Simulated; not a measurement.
# W2C2, a composed functional: a self-consistent calculation at fixed positions

Program: an electronic-structure code (development build), plane waves with its own PAW datasets. The cell is a slab in vacuum. It was generated, and needn't be a real material.

## Input

Lengths are in Å, energies in eV and positions fractional. Keys for the starting density, mixing and convergence are left out.

```yaml
crystal:
  lattice:
    - [2.836307, 0.0, 0.0]
    - [1.510612, 2.484307, 0.0]
    - [0.0, 0.0, 18.255017]
  atoms:
    - { symbol: W, position: [0.961123, 0.039257, 0.119056] }
    - { symbol: W, position: [0.969361, 0.009545, 0.269137] }
    - { symbol: C, position: [0.610716, 0.702797, 0.038887] }
    - { symbol: C, position: [0.658572, 0.725171, 0.188561] }
kpoints:
  mp_grid: { grid: [7, 7, 1], shift: [0.0, 0.5, 0.0] }
magnetization:
  spin_polarized: false
scf:
  occupations: { method: fermi_dirac }
  lower_state_search: "off"
hamiltonian:
  pseudopotentials: { kind: paw }
  xc: { exchange: r2scan, correlation: pbesol }
basis:
  ecutwfc: 500
```

## Result

- Free energy: -21318.9349 eV per cell, -5329.7337 eV per atom (its zero depends on the PAW datasets)
- Energy extrapolated to zero smearing: -21318.8903 eV per cell
- Valence electrons: 36
- k-points at the start of the run: 25
- Spin: not polarised

Electrons near each atom are the smooth valence density's integral over a sphere (radii in Å: W 1.40, C 1.06). The spheres may overlap, only waves up to 11 Å⁻¹ are summed, and the values aren't ionic charges.

| Atom | Electrons |
|---|---|
| W 1 | 13.27 |
| W 2 | 12.62 |
| C 3 | 3.51 |
| C 4 | 4.32 |

Long-wave Fourier components of the smooth valence density, as its integral over the cell times exp(-iG·r), in electrons:

| h k l | d, Å | Re | Im |
|---|---|---|---|
| 0 0 1 | 18.255 | 13.7 | -27.5 |
| 0 0 2 | 9.127 | -10.9 | -14.2 |
| 0 0 3 | 6.085 | -3.80 | 0.93 |
| 0 0 4 | 4.564 | 0.84 | -5.69 |
| 0 0 5 | 3.651 | -8.77 | -3.97 |
| 0 0 6 | 3.042 | -5.48 | 8.14 |
| 0 0 7 | 2.608 | 6.59 | 5.77 |
| 1 1 0 | 2.502 | 9.25 | -2.16 |
| 0 1 0 | 2.484 | 10.3 | 1.80 |
| 1 1 1 | 2.479 | 1.57 | -10.0 |
| 1 1 -1 | 2.479 | 3.24 | 5.77 |
| 0 1 1 | 2.462 | 3.72 | -7.53 |
| 0 1 -1 | 2.462 | 1.99 | 10.1 |
| 1 0 0 | 2.424 | 8.36 | 4.94 |

This state isn't known to be the ground state.
